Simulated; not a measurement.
# Er2W4Al4, PBE +U: a self-consistent calculation at fixed positions

Program: an electronic-structure code (development build), plane waves with its own PAW datasets. The cell is a known structure type with other elements put in, at an estimated volume. It was generated, and needn't be a real material.

## Input

Lengths are in Å, energies in eV and positions fractional. Keys for the starting density, mixing and convergence are left out.

```yaml
crystal:
  lattice:
    - [4.1447908, 0.0, 0.0]
    - [-4.1447908, 7.17899366, 0.0]
    - [0.0, 0.0, 6.60308113]
  atoms:
    - { symbol: Er, position: [0.0, 0.0, 0.0], spin: 3.0 }
    - { symbol: Er, position: [0.0, 0.5, 0.0], spin: 3.0 }
    - { symbol: W, position: [0.3333, 0.33335, 0.2573], spin: 1.0 }
    - { symbol: W, position: [0.3333, 0.83335, 0.2573], spin: 1.0 }
    - { symbol: W, position: [0.6667, 0.16665, 0.7427], spin: 1.0 }
    - { symbol: W, position: [0.6667, 0.66665, 0.7427], spin: 1.0 }
    - { symbol: Al, position: [0.3333, 0.33335, 0.642] }
    - { symbol: Al, position: [0.3333, 0.83335, 0.642] }
    - { symbol: Al, position: [0.6667, 0.16665, 0.358] }
    - { symbol: Al, position: [0.6667, 0.66665, 0.358] }
kpoints:
  mp_grid: { grid: [5, 3, 3], shift: [0.5, 0.0, 0.0] }
magnetization:
  spin_polarized: true
scf:
  occupations: { method: fermi_dirac }
hamiltonian:
  pseudopotentials: { kind: paw }
  xc: pbe
  hubbard:
    projectors: all-electron-ortho-atomic
    sites: [{ species: W, l: d, u_eff: 0.6 }]
basis:
  ecutwfc: 420
```

## Result

- Free energy: -67849.0099 eV per cell, -6784.9010 eV per atom (its zero depends on the PAW datasets)
- Energy extrapolated to zero smearing: -67848.7730 eV per cell
- Valence electrons: 112
- k-points at the start of the run: 23
- Spin: collinear
- Total spin moment of the cell: about 3.6 μB

Electrons near each atom are the smooth valence density's integral over a sphere (radii in Å: Er 1.40, W 1.40, Al 1.40). The spheres may overlap, only waves up to 11 Å⁻¹ are summed, and the values aren't ionic charges. The spin moments are the program's own, from other spheres that don't overlap.

| Atom | Electrons | Spin moment, μB |
|---|---|---|
| Er 1 | 20.15 | 2.64 |
| Er 2 | 20.15 | 2.64 |
| W 3 | 12.58 | -0.26 |
| W 4 | 12.58 | -0.26 |
| W 5 | 12.58 | -0.26 |
| W 6 | 12.58 | -0.26 |
| Al 7 | 2.63 | -0.01 |
| Al 8 | 2.63 | -0.01 |
| Al 9 | 2.63 | -0.01 |
| Al 10 | 2.63 | -0.01 |

Long-wave Fourier components of the smooth valence density, as its integral over the cell times exp(-iG·r), in electrons:

| h k l | d, Å | Re | Im |
|---|---|---|---|
| 0 0 1 | 6.603 | 31.8 | 0.00 |
| 0 2 0 | 3.590 | 12.7 | 0.00 |
| 1 0 0 | 3.590 | 12.7 | 0.00 |
| 1 -2 0 | 3.590 | 12.7 | 0.00 |
| 0 0 2 | 3.301 | -2.43 | 0.00 |
| 0 2 1 | 3.154 | 56.3 | 0.00 |
| 0 2 -1 | 3.154 | 6.31 | 0.00 |
| 1 0 1 | 3.154 | 6.30 | 0.00 |
| 1 0 -1 | 3.154 | 56.3 | 0.00 |
| 1 -2 1 | 3.154 | 56.3 | 0.00 |
| 1 -2 -1 | 3.154 | 6.33 | 0.00 |
| 0 2 2 | 2.430 | 34.2 | 0.00 |
| 0 2 -2 | 2.430 | 37.3 | 0.00 |
| 1 0 2 | 2.430 | 37.3 | 0.00 |

This state isn't known to be the ground state. An open f shell has many self-consistent states, and a run often ends in a higher one.
